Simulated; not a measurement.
# Si2Ru2Er, PBE: a self-consistent calculation at fixed positions

Program: an electronic-structure code (development build), plane waves with its own PAW datasets. The cell is strained, with displaced atoms. It was generated, and needn't be a real material.

## Input

Lengths are in Å, energies in eV and positions fractional. Keys for the starting density, mixing and convergence are left out.

```yaml
crystal:
  lattice:
    - [0.00335, 3.971368, -0.118257]
    - [4.078061, 0.00335, 0.088006]
    - [1.933452, 2.13148, -4.912998]
  atoms:
    - { symbol: Si, position: [0.434754, 0.299767, 0.265469], spin: 0.0 }
    - { symbol: Si, position: [0.532935, 0.643831, 0.76766], spin: 0.0 }
    - { symbol: Ru, position: [0.706199, 0.168264, 0.513271], spin: 2.0 }
    - { symbol: Ru, position: [0.21924, 0.727914, 0.529802], spin: 2.0 }
    - { symbol: Er, position: [0.021394, 0.062055, 0.970302], spin: 3.0 }
kpoints:
  mp_grid: { grid: [5, 5, 4], shift: [0.5, 0.0, 0.5] }
magnetization:
  spin_polarized: true
scf:
  occupations: { method: cold, width: 0.021 }
hamiltonian:
  pseudopotentials: { kind: paw }
  xc: pbe
basis:
  ecutwfc: 420
```

## Result

- Free energy: -25116.9487 eV per cell, -5023.3897 eV per atom (its zero depends on the PAW datasets)
- Energy extrapolated to zero smearing: -25116.9487 eV per cell
- Valence electrons: 62
- k-points at the start of the run: 50
- Spin: collinear
- Total spin moment of the cell: about 2.7 μB

Electrons near each atom are the smooth valence density's integral over a sphere (radii in Å: Si 1.40, Ru 1.40, Er 1.40). The spheres may overlap, only waves up to 11 Å⁻¹ are summed, and the values aren't ionic charges. The spin moments are the program's own, from other spheres that don't overlap.

| Atom | Electrons | Spin moment, μB |
|---|---|---|
| Si 1 | 4.39 | 0.00 |
| Si 2 | 4.58 | 0.00 |
| Ru 3 | 15.87 | 0.03 |
| Ru 4 | 15.68 | 0.02 |
| Er 5 | 20.09 | 2.65 |

Long-wave Fourier components of the smooth valence density, as its integral over the cell times exp(-iG·r), in electrons:

| h k l | d, Å | Re | Im |
|---|---|---|---|
| 0 0 1 | 4.888 | -8.00 | 6.96 |
| 0 1 0 | 3.821 | 17.8 | -5.24 |
| 1 0 1 | 3.753 | 17.5 | 1.04 |
| 0 1 1 | 3.705 | 7.48 | -4.60 |
| 1 0 0 | 3.602 | 11.8 | -2.71 |
| 1 1 1 | 2.847 | -1.13 | -11.7 |
| 1 -1 0 | 2.837 | -3.41 | 5.10 |
| 0 1 -1 | 2.601 | 10.1 | -7.79 |
| 1 0 2 | 2.594 | 11.5 | 3.05 |
| 1 -1 1 | 2.535 | 26.4 | 2.00 |
| 0 1 2 | 2.493 | 17.7 | -0.02 |
| 1 1 2 | 2.473 | 26.4 | 2.36 |
| 1 0 -1 | 2.448 | 11.9 | -3.90 |
| 1 1 0 | 2.447 | 23.6 | 1.92 |

This state isn't known to be the ground state. An open f shell has many self-consistent states, and a run often ends in a higher one.
